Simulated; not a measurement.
# Co2Cl4, PBE +U: a self-consistent calculation at fixed positions

Program: an electronic-structure code (development build), plane waves with its own PAW datasets. The cell is a known structure type with other elements put in, at an estimated volume. It was generated, and needn't be a real material.

## Input

Lengths are in Å, energies in eV and positions fractional. Keys for the starting density, mixing and convergence are left out.

```yaml
crystal:
  lattice:
    - [5.84471976, 0.0, 0.0]
    - [0.0, 5.84471976, 0.0]
    - [0.0, 0.0, 3.84203633]
  atoms:
    - { symbol: Co, position: [0.0, 0.0, 0.0], spin: 3.0 }
    - { symbol: Co, position: [0.5, 0.5, 0.5], spin: -3.0 }
    - { symbol: Cl, position: [0.304, 0.304, 0.0] }
    - { symbol: Cl, position: [0.696, 0.696, 0.0] }
    - { symbol: Cl, position: [0.804, 0.196, 0.5] }
    - { symbol: Cl, position: [0.196, 0.804, 0.5] }
kpoints:
  mp_grid: { grid: [3, 3, 5], shift: [0.0, 0.0, 0.5] }
magnetization:
  spin_polarized: true
scf:
  occupations: { method: gaussian, width: 0.0344 }
hamiltonian:
  pseudopotentials: { kind: paw }
  xc: pbe
  hubbard:
    projectors: all-electron-ortho-atomic
    sites: [{ species: Co, l: d, u_eff: 5.09 }]
basis:
  ecutwfc: 420
```

## Result

- Free energy: -14571.5308 eV per cell, -2428.5885 eV per atom (its zero depends on the PAW datasets)
- Energy extrapolated to zero smearing: -14571.5308 eV per cell
- Valence electrons: 62
- k-points at the start of the run: 12
- Spin: collinear
- Total spin moment of the cell: about 0.0 μB

Electrons near each atom are the smooth valence density's integral over a sphere (radii in Å: Co 1.39, Cl 1.28). The spheres may overlap, only waves up to 11 Å⁻¹ are summed, and the values aren't ionic charges. The spin moments are the program's own, from other spheres that don't overlap.

| Atom | Electrons | Spin moment, μB |
|---|---|---|
| Co 1 | 15.85 | 2.70 |
| Co 2 | 15.85 | -2.70 |
| Cl 3 | 6.25 | -0.02 |
| Cl 4 | 6.25 | -0.02 |
| Cl 5 | 6.25 | 0.02 |
| Cl 6 | 6.25 | 0.02 |

Long-wave Fourier components of the smooth valence density, as its integral over the cell times exp(-iG·r), in electrons:

| h k l | d, Å | Re | Im |
|---|---|---|---|
| 1 1 0 | 4.133 | 30.1 | 0.00 |
| 1 -1 0 | 4.133 | 30.1 | 0.00 |
| 0 1 1 | 3.211 | 20.3 | 0.00 |
| 0 1 -1 | 3.211 | 20.3 | 0.00 |
| 1 0 1 | 3.211 | 20.3 | 0.00 |
| 1 0 -1 | 3.211 | 20.3 | 0.00 |
| 0 2 0 | 2.922 | 14.0 | 0.00 |
| 2 0 0 | 2.922 | 14.0 | 0.00 |
| 1 1 1 | 2.814 | -11.3 | 0.00 |
| 1 1 -1 | 2.814 | -11.3 | 0.00 |
| 1 -1 1 | 2.814 | 11.3 | 0.00 |
| 1 -1 -1 | 2.814 | 11.3 | 0.00 |
| 1 2 0 | 2.614 | 6.66 | 0.00 |
| 1 -2 0 | 2.614 | -6.66 | 0.00 |

This state isn't known to be the ground state.
